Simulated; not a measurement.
# Pt3Yb, PBE: a self-consistent calculation at fixed positions

Program: an electronic-structure code (development build), plane waves with its own PAW datasets. The cell is a known structure type with other elements put in, at an estimated volume. It was generated, and needn't be a real material.

## Input

Lengths are in Å, energies in eV and positions fractional. Keys for the starting density, mixing and convergence are left out.

```yaml
crystal:
  lattice:
    - [4.036895, 0.0, 0.0]
    - [0.0, 4.036895, 0.0]
    - [0.0, 0.0, 4.036895]
  atoms:
    - { symbol: Pt, position: [0.0, 0.5, 0.5] }
    - { symbol: Pt, position: [0.5, 0.0, 0.5] }
    - { symbol: Pt, position: [0.5, 0.5, 0.0] }
    - { symbol: Yb, position: [0.0, 0.0, 0.0] }
kpoints:
  mp_grid: { grid: [5, 5, 5], shift: [0.5, 0.5, 0.5] }
magnetization:
  spin_polarized: false
scf:
  occupations: { method: gaussian, width: 0.1409 }
  lower_state_search: "off"
hamiltonian:
  pseudopotentials: { kind: paw }
  xc: pbe
basis:
  ecutwfc: 420
```

## Result

- Free energy: -51366.9061 eV per cell, -12841.7265 eV per atom (its zero depends on the PAW datasets)
- Energy extrapolated to zero smearing: -51366.8524 eV per cell
- Valence electrons: 78
- k-points at the start of the run: 10
- Spin: not polarised

Electrons near each atom are the smooth valence density's integral over a sphere (radii in Å: Pt 1.40, Yb 1.40). The spheres may overlap, only waves up to 11 Å⁻¹ are summed, and the values aren't ionic charges.

| Atom | Electrons |
|---|---|
| Pt 1 | 17.06 |
| Pt 2 | 17.06 |
| Pt 3 | 17.06 |
| Yb 4 | 22.38 |

Long-wave Fourier components of the smooth valence density, as its integral over the cell times exp(-iG·r), in electrons:

| h k l | d, Å | Re | Im |
|---|---|---|---|
| 0 0 1 | 4.037 | 5.58 | 0.00 |
| 0 1 0 | 4.037 | 5.58 | 0.00 |
| 1 0 0 | 4.037 | 5.58 | 0.00 |
| 0 1 1 | 2.854 | 5.56 | 0.00 |
| 0 1 -1 | 2.854 | 5.56 | 0.00 |
| 1 0 1 | 2.854 | 5.56 | 0.00 |
| 1 0 -1 | 2.854 | 5.56 | 0.00 |
| 1 1 0 | 2.854 | 5.56 | 0.00 |
| 1 -1 0 | 2.854 | 5.56 | 0.00 |
| 1 1 1 | 2.331 | 37.9 | 0.00 |
| 1 1 -1 | 2.331 | 37.9 | 0.00 |
| 1 -1 1 | 2.331 | 37.9 | 0.00 |
| 1 -1 -1 | 2.331 | 37.9 | 0.00 |
| 0 0 2 | 2.018 | 31.3 | 0.00 |

This state isn't known to be the ground state.
